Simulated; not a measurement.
# BaSnAgSe4, a composed functional: a self-consistent calculation at fixed positions

Program: an electronic-structure code (development build), plane waves with its own PAW datasets. The cell is a crystal's, with a point defect. It was generated, and needn't be a real material.

## Input

Lengths are in Å, energies in eV and positions fractional. Keys for the starting density, mixing and convergence are left out.

```yaml
crystal:
  lattice:
    - [-3.568879, 3.732832, 4.142265]
    - [3.56681, -3.752146, 4.157871]
    - [3.563307, 3.746859, -4.159637]
  atoms:
    - { symbol: Ba, position: [0.017927, 0.005518, 0.016987] }
    - { symbol: Sn, position: [0.505042, 0.501908, 0.995925] }
    - { symbol: Ag, position: [0.672287, 0.191564, 0.49094] }
    - { symbol: Se, position: [0.546518, 0.547097, 0.421207] }
    - { symbol: Se, position: [0.14508, 0.129544, 0.602086] }
    - { symbol: Se, position: [0.485052, 0.879391, 0.997622] }
    - { symbol: Se, position: [0.874741, 0.488788, 0.004236] }
kpoints:
  mp_grid: { grid: [3, 4, 4], shift: [0.0, 0.5, 0.5] }
magnetization:
  spin_polarized: false
scf:
  occupations: { method: gaussian, width: 0.0827 }
  lower_state_search: "off"
hamiltonian:
  pseudopotentials: { kind: paw }
  xc:
    exchange: { pbe: { weight: 1.0, kappa: 1.076, mu: 0.2206 } }
    correlation: pbe
basis:
  ecutwfc: 420
```

## Result

- Free energy: -41476.3431 eV per cell, -5925.1919 eV per atom (its zero depends on the PAW datasets)
- Energy extrapolated to zero smearing: -41476.3355 eV per cell
- Valence electrons: 107
- k-points at the start of the run: 24
- Spin: not polarised

Electrons near each atom are the smooth valence density's integral over a sphere (radii in Å: Ba 1.40, Sn 1.40, Ag 1.40, Se 1.40). The spheres may overlap, only waves up to 11 Å⁻¹ are summed, and the values aren't ionic charges.

| Atom | Electrons |
|---|---|
| Ba 1 | 7.32 |
| Sn 2 | 12.38 |
| Ag 3 | 17.92 |
| Se 4 | 14.93 |
| Se 5 | 14.99 |
| Se 6 | 15.01 |
| Se 7 | 15.04 |

Long-wave Fourier components of the smooth valence density, as its integral over the cell times exp(-iG·r), in electrons:

| h k l | d, Å | Re | Im |
|---|---|---|---|
| 0 1 -1 | 5.569 | -17.3 | 17.3 |
| 1 0 0 | 5.544 | -21.4 | 15.8 |
| 1 0 -1 | 5.410 | -5.71 | -11.5 |
| 0 1 0 | 5.407 | -6.31 | -12.9 |
| 1 -1 0 | 5.165 | 7.79 | -4.58 |
| 0 0 1 | 5.157 | 5.72 | 0.22 |
| 1 1 -1 | 4.150 | -24.0 | -8.46 |
| 1 -1 1 | 3.740 | -10.9 | 3.75 |
| 1 -1 -1 | 3.565 | -11.5 | -0.53 |
| 0 2 -1 | 3.240 | 23.3 | 41.0 |
| 1 1 -2 | 3.239 | 17.7 | -25.3 |
| 2 0 -1 | 3.231 | 21.6 | 43.3 |
| 1 1 0 | 3.228 | 13.8 | -25.7 |
| 1 -2 1 | 3.082 | 1.64 | 36.5 |

This state isn't known to be the ground state.
